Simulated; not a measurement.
# Au, a composed functional: a self-consistent calculation at fixed positions

Program: an electronic-structure code (development build), plane waves with its own PAW datasets. The system is an isolated atom, molecule or cluster in a periodic box.

## Input

Lengths are in Å, energies in eV and positions fractional. Keys for the starting density, mixing and convergence are left out.

```yaml
crystal:
  lattice:
    - [11.748962, 0.0, 0.0]
    - [0.0, 9.262221, 0.0]
    - [0.0, 0.0, 9.240174]
  atoms:
    - { symbol: Au, position: [0.159749, 0.840408, 0.632732] }
kpoints:
  mp_grid: { grid: [1, 1, 1], shift: [0.0, 0.0, 0.0] }
magnetization:
  spin_polarized: false
scf:
  occupations: { method: fermi_dirac }
  lower_state_search: "off"
hamiltonian:
  pseudopotentials: { kind: paw }
  xc: { exchange: { b88: 0.27, pbe: 0.73 }, correlation: vwn5 }
basis:
  ecutwfc: 420
```

## Result

- Free energy: -13252.4113 eV per cell, -13252.4113 eV per atom (its zero depends on the PAW datasets)
- Energy extrapolated to zero smearing: -13252.3419 eV per cell
- Valence electrons: 19
- k-points at the start of the run: 1
- Spin: not polarised

Electrons near each atom are the smooth valence density's integral over a sphere (radii in Å: Au 1.40). The spheres may overlap, only waves up to 11 Å⁻¹ are summed, and the values aren't ionic charges.

| Atom | Electrons |
|---|---|
| Au 1 | 17.54 |

Long-wave Fourier components of the smooth valence density, as its integral over the cell times exp(-iG·r), in electrons:

| h k l | d, Å | Re | Im |
|---|---|---|---|
| 1 0 0 | 11.749 | 9.85 | -15.5 |
| 0 1 0 | 9.262 | 9.66 | 15.1 |
| 0 0 1 | 9.240 | -12.1 | 13.3 |
| 1 1 0 | 7.274 | 17.4 | -0.02 |
| 1 -1 0 | 7.274 | -7.33 | -15.7 |
| 1 0 1 | 7.263 | 4.58 | 16.7 |
| 1 0 -1 | 7.263 | -17.1 | 2.93 |
| 0 1 1 | 6.542 | -16.8 | -2.86 |
| 0 1 -1 | 6.542 | 4.47 | -16.4 |
| 2 0 0 | 5.875 | -7.01 | -15.0 |
| 1 1 1 | 5.715 | -11.0 | 12.2 |
| 1 1 -1 | 5.715 | -11.1 | -12.2 |
| 1 -1 1 | 5.715 | 15.7 | 4.88 |
| 1 -1 -1 | 5.715 | -6.38 | 15.2 |

This state isn't known to be the ground state.
